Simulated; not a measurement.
# S8Dy4Cu4, a composed functional: a self-consistent calculation at fixed positions

Program: an electronic-structure code (development build), plane waves with its own PAW datasets. The cell is disordered. It was generated, and needn't be a real material.

## Input

Lengths are in Å, energies in eV and positions fractional. Keys for the starting density, mixing and convergence are left out.

```yaml
crystal:
  lattice:
    - [7.285692, 1.316788, 0.590903]
    - [0.107608, 7.620606, -0.721318]
    - [-0.286022, -0.385541, 6.655219]
  atoms:
    - { symbol: S, position: [0.55237, 0.368929, 0.759719] }
    - { symbol: S, position: [0.156389, 0.300308, 0.555293] }
    - { symbol: S, position: [0.46584, 0.063617, 0.95843] }
    - { symbol: S, position: [0.260031, 0.563868, 0.742115] }
    - { symbol: S, position: [0.663306, 0.265383, 0.071398] }
    - { symbol: S, position: [0.437483, 0.36314, 0.421715] }
    - { symbol: S, position: [0.229508, 0.196953, 0.209652] }
    - { symbol: S, position: [0.808184, 0.40101, 0.557187] }
    - { symbol: Dy, position: [0.579773, 0.986878, 0.519857] }
    - { symbol: Dy, position: [0.020006, 0.645781, 0.415674] }
    - { symbol: Dy, position: [0.974507, 0.416258, 0.952789] }
    - { symbol: Dy, position: [0.141229, 0.977248, 0.736084] }
    - { symbol: Cu, position: [0.52223, 0.716795, 0.89038] }
    - { symbol: Cu, position: [0.351991, 0.489205, 0.091868] }
    - { symbol: Cu, position: [0.213031, 0.858679, 0.150149] }
    - { symbol: Cu, position: [0.642599, 0.60491, 0.253419] }
kpoints:
  mp_grid: { grid: [3, 3, 3], shift: [0.0, 0.0, 0.0] }
magnetization:
  spin_polarized: false
scf:
  occupations: { method: fermi_dirac, width: 0.0449 }
  lower_state_search: standard
hamiltonian:
  pseudopotentials: { kind: paw }
  xc: { exchange: r2scan, correlation: pbe }
basis:
  ecutwfc: 500
```

## Result

- Free energy: -76213.4309 eV per cell, -4763.3394 eV per atom (its zero depends on the PAW datasets)
- Energy extrapolated to zero smearing: -76213.1982 eV per cell
- Valence electrons: 204
- k-points at the start of the run: 14
- Spin: not polarised

Electrons near each atom are the smooth valence density's integral over a sphere (radii in Å: S 1.32, Dy 1.40, Cu 1.40). The spheres may overlap, only waves up to 11 Å⁻¹ are summed, and the values aren't ionic charges.

| Atom | Electrons |
|---|---|
| S 1 | 5.38 |
| S 2 | 5.45 |
| S 3 | 5.35 |
| S 4 | 5.41 |
| S 5 | 5.31 |
| S 6 | 5.34 |
| S 7 | 5.33 |
| S 8 | 5.26 |
| Dy 9 | 17.67 |
| Dy 10 | 17.78 |
| Dy 11 | 17.78 |
| Dy 12 | 17.76 |
| Cu 13 | 18.17 |
| Cu 14 | 18.37 |
| Cu 15 | 18.17 |
| Cu 16 | 18.25 |

Long-wave Fourier components of the smooth valence density, as its integral over the cell times exp(-iG·r), in electrons:

| h k l | d, Å | Re | Im |
|---|---|---|---|
| 0 1 0 | 7.430 | -27.1 | 25.0 |
| 1 0 0 | 7.290 | -16.9 | -26.8 |
| 0 0 1 | 6.584 | 18.3 | -9.33 |
| 1 1 0 | 5.779 | 1.70 | -22.7 |
| 0 1 -1 | 5.372 | -35.1 | -22.3 |
| 1 0 1 | 5.030 | -10.6 | -13.8 |
| 1 -1 0 | 4.772 | -8.27 | -5.98 |
| 1 0 -1 | 4.755 | -11.4 | -24.6 |
| 0 1 1 | 4.578 | -8.29 | 24.3 |
| 1 1 -1 | 4.525 | 14.0 | -26.6 |
| 1 1 1 | 4.181 | 36.8 | -29.8 |
| 1 -1 1 | 4.149 | -7.45 | 10.4 |
| 0 2 0 | 3.715 | 29.2 | 6.50 |
| 2 0 0 | 3.645 | 20.9 | -39.1 |

This state isn't known to be the ground state.
